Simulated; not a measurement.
# Hf, PBEsol: a self-consistent calculation at fixed positions

Program: an electronic-structure code (development build), plane waves with its own PAW datasets. The system is an isolated atom, molecule or cluster in a periodic box.

## Input

Lengths are in Å, energies in eV and positions fractional. Keys for the starting density, mixing and convergence are left out.

```yaml
crystal:
  lattice:
    - [8.054241, 0.0, 0.0]
    - [0.0, 8.054241, 0.0]
    - [0.0, 0.0, 8.054241]
  atoms:
    - { symbol: Hf, position: [0.5, 0.5, 0.5], spin: 2.0 }
kpoints:
  mp_grid: { grid: [1, 1, 1], shift: [0.0, 0.0, 0.0] }
magnetization:
  spin_polarized: true
scf:
  occupations: { method: fermi_dirac }
hamiltonian:
  pseudopotentials: { kind: paw }
  xc: pbesol
basis:
  ecutwfc: 420
```

## Result

- Free energy: -15591.1445 eV per cell, -15591.1445 eV per atom (its zero depends on the PAW datasets)
- Energy extrapolated to zero smearing: -15591.0510 eV per cell
- Valence electrons: 26
- k-points at the start of the run: 1
- Spin: collinear
- Total spin moment of the cell: about 2.0 μB

Electrons near each atom are the smooth valence density's integral over a sphere (radii in Å: Hf 1.40). The spheres may overlap, only waves up to 11 Å⁻¹ are summed, and the values aren't ionic charges. The spin moments are the program's own, from other spheres that don't overlap.

| Atom | Electrons | Spin moment, μB |
|---|---|---|
| Hf 1 | 23.68 | 1.99 |

Long-wave Fourier components of the smooth valence density, as its integral over the cell times exp(-iG·r), in electrons:

| h k l | d, Å | Re | Im |
|---|---|---|---|
| 0 0 1 | 8.054 | -24.1 | 0.00 |
| 0 1 0 | 8.054 | -24.1 | 0.00 |
| 1 0 0 | 8.054 | -24.1 | 0.00 |
| 0 1 1 | 5.695 | 22.6 | 0.00 |
| 0 1 -1 | 5.695 | 22.6 | 0.00 |
| 1 0 1 | 5.695 | 22.6 | 0.00 |
| 1 0 -1 | 5.695 | 22.6 | 0.00 |
| 1 1 0 | 5.695 | 22.6 | 0.00 |
| 1 -1 0 | 5.695 | 22.6 | 0.00 |
| 1 1 1 | 4.650 | -21.3 | 0.00 |
| 1 1 -1 | 4.650 | -21.3 | 0.00 |
| 1 -1 1 | 4.650 | -21.3 | 0.00 |
| 1 -1 -1 | 4.650 | -21.3 | 0.00 |
| 0 0 2 | 4.027 | 20.3 | 0.00 |

This state isn't known to be the ground state.
